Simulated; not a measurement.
# Bi4Ce2Au2, PBE: a self-consistent calculation at fixed positions

Program: an electronic-structure code (development build), plane waves with its own PAW datasets. The cell is strained, with displaced atoms. It was generated, and needn't be a real material.

## Input

Lengths are in Å, energies in eV and positions fractional. Keys for the starting density, mixing and convergence are left out.

```yaml
crystal:
  lattice:
    - [4.602285, -0.084014, -0.1402]
    - [-0.084014, 4.534515, 0.08737]
    - [-0.30104, 0.187603, 9.677599]
  atoms:
    - { symbol: Bi, position: [0.237471, 0.251753, 0.825097] }
    - { symbol: Bi, position: [0.740201, 0.779748, 0.187251] }
    - { symbol: Ce, position: [0.735139, 0.716001, 0.7686] }
    - { symbol: Ce, position: [0.253463, 0.217584, 0.239172] }
    - { symbol: Bi, position: [0.760473, 0.23485, 0.497314] }
    - { symbol: Bi, position: [0.253215, 0.748779, 0.511513] }
    - { symbol: Au, position: [0.764007, 0.27326, 0.994444] }
    - { symbol: Au, position: [0.256449, 0.73643, 0.001707] }
kpoints:
  mp_grid: { grid: [4, 4, 2], shift: [0.0, 0.0, 0.5] }
magnetization:
  spin_polarized: false
scf:
  occupations: { method: fermi_dirac }
  lower_state_search: "off"
hamiltonian:
  pseudopotentials: { kind: paw }
  xc: pbe
basis:
  ecutwfc: 420
```

## Result

- Free energy: -89039.7241 eV per cell, -11129.9655 eV per atom (its zero depends on the PAW datasets)
- Energy extrapolated to zero smearing: -89039.5284 eV per cell
- Valence electrons: 122
- k-points at the start of the run: 16
- Spin: not polarised

Electrons near each atom are the smooth valence density's integral over a sphere (radii in Å: Bi 1.40, Ce 1.40, Au 1.40). The spheres may overlap, only waves up to 11 Å⁻¹ are summed, and the values aren't ionic charges.

| Atom | Electrons |
|---|---|
| Bi 1 | 13.02 |
| Bi 2 | 13.00 |
| Ce 3 | 9.40 |
| Ce 4 | 9.38 |
| Bi 5 | 12.91 |
| Bi 6 | 12.92 |
| Au 7 | 17.99 |
| Au 8 | 17.97 |

Long-wave Fourier components of the smooth valence density, as its integral over the cell times exp(-iG·r), in electrons:

| h k l | d, Å | Re | Im |
|---|---|---|---|
| 0 0 1 | 9.659 | 21.9 | 0.70 |
| 0 0 2 | 4.830 | 23.4 | 1.40 |
| 1 0 0 | 4.594 | 0.53 | -0.08 |
| 0 1 0 | 4.530 | -0.69 | -0.03 |
| 1 0 -1 | 4.249 | -4.96 | -1.30 |
| 0 1 1 | 4.161 | 1.21 | -5.30 |
| 1 0 1 | 4.054 | 5.57 | 0.40 |
| 0 1 -1 | 4.044 | -8.56 | 4.43 |
| 1 0 -2 | 3.434 | -7.17 | -1.94 |
| 0 1 2 | 3.367 | 10.8 | -2.52 |
| 1 -1 0 | 3.283 | -15.1 | 3.54 |
| 0 1 -2 | 3.245 | -16.8 | 0.96 |
| 1 0 2 | 3.232 | 9.89 | 0.05 |
| 0 0 3 | 3.220 | -11.1 | 4.43 |

This state isn't known to be the ground state.
